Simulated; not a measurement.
# Yb4Cd2Sb4, PBE: a self-consistent calculation at fixed positions

Program: an electronic-structure code (development build), plane waves with its own PAW datasets. The cell is a slab in vacuum. It was generated, and needn't be a real material.

## Input

Lengths are in Å, energies in eV and positions fractional. Keys for the starting density, mixing and convergence are left out.

```yaml
crystal:
  lattice:
    - [8.941863, 0.0, 0.0]
    - [-1.77483, 8.608089, 0.0]
    - [0.0, 0.0, 13.188777]
  atoms:
    - { symbol: Yb, position: [0.370076, 0.505007, 0.051644] }
    - { symbol: Yb, position: [0.574562, 0.0216, 0.053579] }
    - { symbol: Yb, position: [0.962734, 0.938277, 0.175342] }
    - { symbol: Yb, position: [0.957965, 0.310089, 0.051859] }
    - { symbol: Cd, position: [0.814498, 0.690644, 0.030532] }
    - { symbol: Cd, position: [0.120423, 0.375384, 0.264077] }
    - { symbol: Sb, position: [0.780601, 0.188139, 0.258905] }
    - { symbol: Sb, position: [0.080155, 0.61142, 0.13265] }
    - { symbol: Sb, position: [0.29333, 0.182242, 0.160144] }
    - { symbol: Sb, position: [0.532855, 0.69734, 0.213665] }
kpoints:
  mp_grid: { grid: [2, 2, 1], shift: [0.0, 0.5, 0.0] }
magnetization:
  spin_polarized: false
scf:
  occupations: { method: fermi_dirac }
  lower_state_search: "off"
hamiltonian:
  pseudopotentials: { kind: paw }
  xc: pbe
basis:
  ecutwfc: 420
```

## Result

- Free energy: -97624.8714 eV per cell, -9762.4871 eV per atom (its zero depends on the PAW datasets)
- Energy extrapolated to zero smearing: -97624.5905 eV per cell
- Valence electrons: 196
- k-points at the start of the run: 2
- Spin: not polarised

Electrons near each atom are the smooth valence density's integral over a sphere (radii in Å: Yb 1.40, Cd 1.40, Sb 1.40). The spheres may overlap, only waves up to 11 Å⁻¹ are summed, and the values aren't ionic charges.

| Atom | Electrons |
|---|---|
| Yb 1 | 22.01 |
| Yb 2 | 21.90 |
| Yb 3 | 21.94 |
| Yb 4 | 22.03 |
| Cd 5 | 18.65 |
| Cd 6 | 18.67 |
| Sb 7 | 13.00 |
| Sb 8 | 13.19 |
| Sb 9 | 13.08 |
| Sb 10 | 12.97 |

Long-wave Fourier components of the smooth valence density, as its integral over the cell times exp(-iG·r), in electrons:

| h k l | d, Å | Re | Im |
|---|---|---|---|
| 0 0 1 | 13.189 | 114 | -119 |
| 1 0 0 | 8.758 | 26.8 | 5.73 |
| 0 1 0 | 8.608 | -12.0 | -13.9 |
| 1 0 1 | 7.296 | 1.38 | -16.4 |
| 1 0 -1 | 7.296 | 10.8 | 32.6 |
| 0 1 1 | 7.208 | -23.2 | 3.94 |
| 0 1 -1 | 7.208 | 4.30 | 2.50 |
| 1 -1 0 | 6.872 | 7.69 | 50.6 |
| 0 0 2 | 6.594 | 5.51 | -91.0 |
| 1 -1 1 | 6.094 | 38.0 | 9.53 |
| 1 -1 -1 | 6.094 | -31.1 | 27.4 |
| 1 1 0 | 5.600 | -26.0 | 17.9 |
| 1 0 2 | 5.268 | -23.9 | 3.63 |
| 1 0 -2 | 5.268 | -13.3 | 25.2 |

This state isn't known to be the ground state.
